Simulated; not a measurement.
# Cs4P6Pb, r2SCAN: a self-consistent calculation at fixed positions

Program: an electronic-structure code (development build), plane waves with its own PAW datasets. The cell is a crystal's, with a point defect. It was generated, and needn't be a real material.

## Input

Lengths are in Å, energies in eV and positions fractional. Keys for the starting density, mixing and convergence are left out.

```yaml
crystal:
  lattice:
    - [-5.238143, 0.061308, 4.915212]
    - [5.239091, -0.016135, 4.916214]
    - [-0.057767, 7.37784, 4.951607]
  atoms:
    - { symbol: Cs, position: [0.746049, 0.243953, 0.507157] }
    - { symbol: Cs, position: [0.262268, 0.751851, 0.50311] }
    - { symbol: P, position: [0.11896, 0.141562, 0.15001] }
    - { symbol: P, position: [0.262546, 0.275347, 0.862188] }
    - { symbol: P, position: [0.848918, 0.858384, 0.873488] }
    - { symbol: P, position: [0.744481, 0.732379, 0.132189] }
    - { symbol: P, position: [0.854945, 0.875766, 0.28057] }
    - { symbol: P, position: [0.148047, 0.144394, 0.705087] }
    - { symbol: Cs, position: [0.693275, 0.291014, 0.992629] }
    - { symbol: Cs, position: [0.294429, 0.707599, 0.997499] }
    - { symbol: Pb, position: [0.298362, 0.299275, 0.340985] }
kpoints:
  mp_grid: { grid: [3, 3, 3], shift: [0.5, 0.0, 0.5] }
magnetization:
  spin_polarized: false
scf:
  occupations: { method: fermi_dirac }
  lower_state_search: "off"
hamiltonian:
  pseudopotentials: { kind: paw }
  xc: r2scan
basis:
  ecutwfc: 500
```

## Result

- Free energy: -39222.3858 eV per cell, -3565.6714 eV per atom (its zero depends on the PAW datasets)
- Energy extrapolated to zero smearing: -39222.2879 eV per cell
- Valence electrons: 80
- k-points at the start of the run: 14
- Spin: not polarised

Electrons near each atom are the smooth valence density's integral over a sphere (radii in Å: Cs 1.40, P 1.39, Pb 1.40). The spheres may overlap, only waves up to 11 Å⁻¹ are summed, and the values aren't ionic charges.

| Atom | Electrons |
|---|---|
| Cs 1 | 6.70 |
| Cs 2 | 6.69 |
| P 3 | 4.73 |
| P 4 | 4.62 |
| P 5 | 4.84 |
| P 6 | 4.89 |
| P 7 | 4.54 |
| P 8 | 4.45 |
| Cs 9 | 6.70 |
| Cs 10 | 6.70 |
| Pb 11 | 12.08 |

Long-wave Fourier components of the smooth valence density, as its integral over the cell times exp(-iG·r), in electrons:

| h k l | d, Å | Re | Im |
|---|---|---|---|
| 0 0 1 | 7.354 | 2.40 | -9.97 |
| 1 0 1 | 6.488 | -1.85 | 9.00 |
| 0 1 0 | 6.454 | 2.57 | -11.8 |
| 0 1 1 | 6.436 | -2.68 | 9.13 |
| 1 0 0 | 6.400 | 1.27 | -11.1 |
| 1 -1 0 | 5.238 | 10.7 | 1.32 |
| 1 1 1 | 4.915 | 5.33 | 5.24 |
| 1 -1 1 | 4.298 | 3.12 | -9.58 |
| 1 -1 -1 | 4.236 | 2.16 | 8.74 |
| 1 1 2 | 4.105 | 9.51 | -9.33 |
| 1 0 2 | 4.080 | 1.82 | 0.84 |
| 1 1 0 | 4.069 | 2.99 | 6.28 |
| 0 1 -1 | 4.054 | 2.18 | 3.68 |
| 0 1 2 | 4.040 | 2.89 | 1.75 |

This state isn't known to be the ground state.
